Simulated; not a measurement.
# Ca8O8, LDA +U: a self-consistent calculation at fixed positions

Program: an electronic-structure code (development build), plane waves with its own PAW datasets. The cell is a crystal's, with a point defect. It was generated, and needn't be a real material.

## Input

Lengths are in Å, energies in eV and positions fractional. Keys for the starting density, mixing and convergence are left out.

```yaml
crystal:
  lattice:
    - [0.0, 4.79262726, 4.79262726]
    - [4.79262726, 0.0, 4.79262726]
    - [4.79262726, 4.79262726, 0.0]
  atoms:
    - { symbol: Ca, position: [0.0, 0.0, 0.0] }
    - { symbol: Ca, position: [0.011748494, 0.011748494, 0.488251506] }
    - { symbol: Ca, position: [0.011748494, 0.488251506, 0.011748494] }
    - { symbol: Ca, position: [0.011748494, 0.488251506, 0.488251506] }
    - { symbol: Ca, position: [0.488251506, 0.011748494, 0.011748494] }
    - { symbol: Ca, position: [0.488251506, 0.011748494, 0.488251506] }
    - { symbol: Ca, position: [0.488251506, 0.488251506, 0.011748494] }
    - { symbol: Ca, position: [0.5, 0.5, 0.5] }
    - { symbol: O, position: [0.25, 0.25, 0.25] }
    - { symbol: O, position: [0.25, 0.25, 0.75] }
    - { symbol: O, position: [0.25, 0.75, 0.25] }
    - { symbol: O, position: [0.25, 0.75, 0.75] }
    - { symbol: O, position: [0.75, 0.25, 0.25] }
    - { symbol: O, position: [0.75, 0.25, 0.75] }
    - { symbol: O, position: [0.75, 0.75, 0.25] }
    - { symbol: O, position: [0.75, 0.75, 0.75], spin: 1.0 }
kpoints:
  mp_grid: { grid: [3, 3, 3], shift: [0.0, 0.0, 0.0] }
magnetization:
  spin_polarized: true
scf:
  occupations: { method: fermi_dirac, width: 0.0845 }
hamiltonian:
  pseudopotentials: { kind: paw }
  xc: lda
  hubbard:
    projectors: all-electron-ortho-atomic
    sites: [{ species: O, l: p, u_eff: 5.78 }]
basis:
  ecutwfc: 420
total_charge: 1
```

## Result

- Free energy: -18648.1350 eV per cell, -1165.5084 eV per atom (its zero depends on the PAW datasets)
- Energy extrapolated to zero smearing: -18648.1350 eV per cell
- Valence electrons: 127
- k-points at the start of the run: 14 (the crystal's symmetry wasn't imposed)
- Spin: collinear
- Total spin moment of the cell: about 1.0 μB

Electrons near each atom are the smooth valence density's integral over a sphere (radii in Å: Ca 1.40, O 0.95). The spheres may overlap, only waves up to 11 Å⁻¹ are summed, and the values aren't ionic charges. The spin moments are the program's own, from other spheres that don't overlap.

| Atom | Electrons | Spin moment, μB |
|---|---|---|
| Ca 1 | 8.62 | 0.00 |
| Ca 2 | 8.62 | 0.00 |
| Ca 3 | 8.62 | 0.00 |
| Ca 4 | 8.62 | 0.00 |
| Ca 5 | 8.62 | 0.00 |
| Ca 6 | 8.62 | 0.00 |
| Ca 7 | 8.62 | 0.00 |
| Ca 8 | 8.62 | 0.00 |
| O 9 | 5.78 | 0.01 |
| O 10 | 5.69 | 0.01 |
| O 11 | 5.69 | 0.01 |
| O 12 | 5.69 | 0.01 |
| O 13 | 5.69 | 0.00 |
| O 14 | 5.69 | 0.00 |
| O 15 | 5.69 | 0.00 |
| O 16 | 5.42 | 0.88 |

Long-wave Fourier components of the smooth valence density, as its integral over the cell times exp(-iG·r), in electrons:

| h k l | d, Å | Re | Im |
|---|---|---|---|
| 0 0 1 | 5.534 | 0.00 | -3.82 |
| 0 1 0 | 5.534 | 0.00 | -3.82 |
| 1 0 0 | 5.534 | 0.00 | -3.72 |
| 1 1 1 | 5.534 | 0.00 | 3.82 |
| 0 1 1 | 4.793 | 0.27 | 0.00 |
| 1 0 1 | 4.793 | 0.27 | 0.00 |
| 1 1 0 | 4.793 | 0.27 | 0.00 |
| 0 1 -1 | 3.389 | -0.10 | 0.00 |
| 1 0 -1 | 3.389 | 0.08 | 0.00 |
| 1 1 2 | 3.389 | -0.10 | 0.00 |
| 1 2 1 | 3.389 | -0.10 | 0.00 |
| 1 -1 0 | 3.389 | 0.08 | 0.00 |
| 2 1 1 | 3.389 | 0.08 | 0.00 |
| 0 1 2 | 2.890 | 0.00 | -0.52 |

This state isn't known to be the ground state.
